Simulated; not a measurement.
# KBiS2, PBE: a self-consistent calculation at fixed positions

Program: an electronic-structure code (development build), plane waves with its own PAW datasets. The cell is a crystal's, with a point defect. It was generated, and needn't be a real material.

## Input

Lengths are in Å, energies in eV and positions fractional. Keys for the starting density, mixing and convergence are left out.

```yaml
crystal:
  lattice:
    - [2.056556, 3.597926, -0.001615]
    - [-2.080966, 3.612019, 0.009861]
    - [-0.012331, -2.394824, 7.334802]
  atoms:
    - { symbol: K, position: [0.978381, 0.98339, 0.968032] }
    - { symbol: Bi, position: [0.481794, 0.436337, 0.482121] }
    - { symbol: S, position: [0.746509, 0.775249, 0.217348] }
    - { symbol: S, position: [0.279286, 0.245932, 0.797573] }
kpoints:
  mp_grid: { grid: [5, 5, 3], shift: [0.0, 0.5, 0.5] }
magnetization:
  spin_polarized: false
scf:
  occupations: { method: fermi_dirac, width: 0.1194 }
  lower_state_search: "off"
hamiltonian:
  pseudopotentials: { kind: paw }
  xc: pbe
basis:
  ecutwfc: 420
```

## Result

- Free energy: -15739.4744 eV per cell, -3934.8686 eV per atom (its zero depends on the PAW datasets)
- Energy extrapolated to zero smearing: -15739.4730 eV per cell
- Valence electrons: 36
- k-points at the start of the run: 38
- Spin: not polarised

Electrons near each atom are the smooth valence density's integral over a sphere (radii in Å: K 1.40, Bi 1.40, S 1.32). The spheres may overlap, only waves up to 11 Å⁻¹ are summed, and the values aren't ionic charges.

| Atom | Electrons |
|---|---|
| K 1 | 8.04 |
| Bi 2 | 12.47 |
| S 3 | 5.14 |
| S 4 | 5.18 |

Long-wave Fourier components of the smooth valence density, as the integral over the cell of the density times exp(-iG·r), in electrons:

| h k l | d, Å | Re | Im |
|---|---|---|---|
| 0 0 1 | 7.338 | -2.53 | 0.06 |
| 0 0 2 | 3.669 | 8.30 | 5.01 |
| 1 1 -1 | 3.556 | -4.20 | -3.11 |
| 0 1 0 | 3.555 | -2.00 | -2.97 |
| 1 0 0 | 3.530 | -3.98 | -0.21 |
| 1 1 0 | 3.428 | 6.86 | 6.65 |
| 0 1 -1 | 3.415 | 8.02 | 2.09 |
| 1 0 -1 | 3.406 | 8.10 | -0.13 |
| 0 1 1 | 3.020 | 17.0 | 4.75 |
| 1 1 -2 | 3.012 | 17.2 | 1.21 |
| 1 0 1 | 2.995 | 17.3 | 2.76 |
| 1 1 1 | 2.792 | -2.67 | -2.02 |
| 1 0 -2 | 2.782 | -4.32 | -0.47 |
| 0 1 -2 | 2.778 | -5.07 | -2.68 |

This state isn't known to be the ground state.
